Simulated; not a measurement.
# YO4, a composed functional: a self-consistent calculation at fixed positions

Program: an electronic-structure code (development build), plane waves with its own PAW datasets. The system is an isolated atom, molecule or cluster in a periodic box.

## Input

Lengths are in Å, energies in eV and positions fractional. Keys for the starting density, mixing and convergence are left out.

```yaml
crystal:
  lattice:
    - [10.985503, 0.0, 0.0]
    - [0.0, 11.448191, 0.0]
    - [0.0, 0.0, 11.341863]
  atoms:
    - { symbol: "Y", position: [0.554030904, 0.503470412, 0.523479513], spin: 1.0 }
    - { symbol: O, position: [0.57644474, 0.643944846, 0.634000217] }
    - { symbol: O, position: [0.622418787, 0.356055154, 0.595649511] }
    - { symbol: O, position: [0.63317162, 0.53845357, 0.365999783] }
    - { symbol: O, position: [0.36682838, 0.48256815, 0.500946232] }
kpoints:
  mp_grid: { grid: [1, 1, 1], shift: [0.0, 0.0, 0.0] }
magnetization:
  spin_polarized: true
scf:
  occupations: { method: gaussian, width: 0.0136 }
hamiltonian:
  pseudopotentials: { kind: paw }
  xc: { exchange: { b88: 0.67, pbe: 0.33 }, correlation: pbe }
basis:
  ecutwfc: 420
```

## Result

- Free energy: -6120.0910 eV per cell, -1224.0182 eV per atom (its zero depends on the PAW datasets)
- Energy extrapolated to zero smearing: -6120.0910 eV per cell
- Valence electrons: 35
- k-points at the start of the run: 1
- Spin: collinear
- Total spin moment of the cell: about 5.0 μB

Electrons near each atom are the smooth valence density's integral over a sphere (radii in Å: Y 1.40, O 0.95). The spheres may overlap, only waves up to 11 Å⁻¹ are summed, and the values aren't ionic charges. The spin moments are the program's own, from other spheres that don't overlap.

| Atom | Electrons | Spin moment, μB |
|---|---|---|
| Y 1 | 9.59 | 0.00 |
| O 2 | 5.31 | 1.09 |
| O 3 | 5.34 | 1.04 |
| O 4 | 5.33 | 1.05 |
| O 5 | 5.29 | 1.15 |

Long-wave Fourier components of the smooth valence density, as its integral over the cell times exp(-iG·r), in electrons:

| h k l | d, Å | Re | Im |
|---|---|---|---|
| 0 1 0 | 11.448 | -29.0 | 1.00 |
| 0 0 1 | 11.342 | -28.6 | 4.88 |
| 1 0 0 | 10.986 | -26.8 | 10.2 |
| 0 1 1 | 8.057 | 24.3 | -1.58 |
| 0 1 -1 | 8.057 | 23.9 | 2.11 |
| 1 1 0 | 7.926 | 21.6 | -8.64 |
| 1 -1 0 | 7.926 | 22.6 | -5.68 |
| 1 0 1 | 7.891 | 20.5 | -11.4 |
| 1 0 -1 | 7.891 | 23.5 | -2.09 |
| 1 1 1 | 6.497 | -18.1 | 8.03 |
| 1 1 -1 | 6.497 | -19.0 | 1.64 |
| 1 -1 1 | 6.497 | -19.1 | 5.35 |
| 1 -1 -1 | 6.497 | -18.0 | 2.97 |
| 0 2 0 | 5.724 | 16.1 | -1.77 |

This state isn't known to be the ground state.
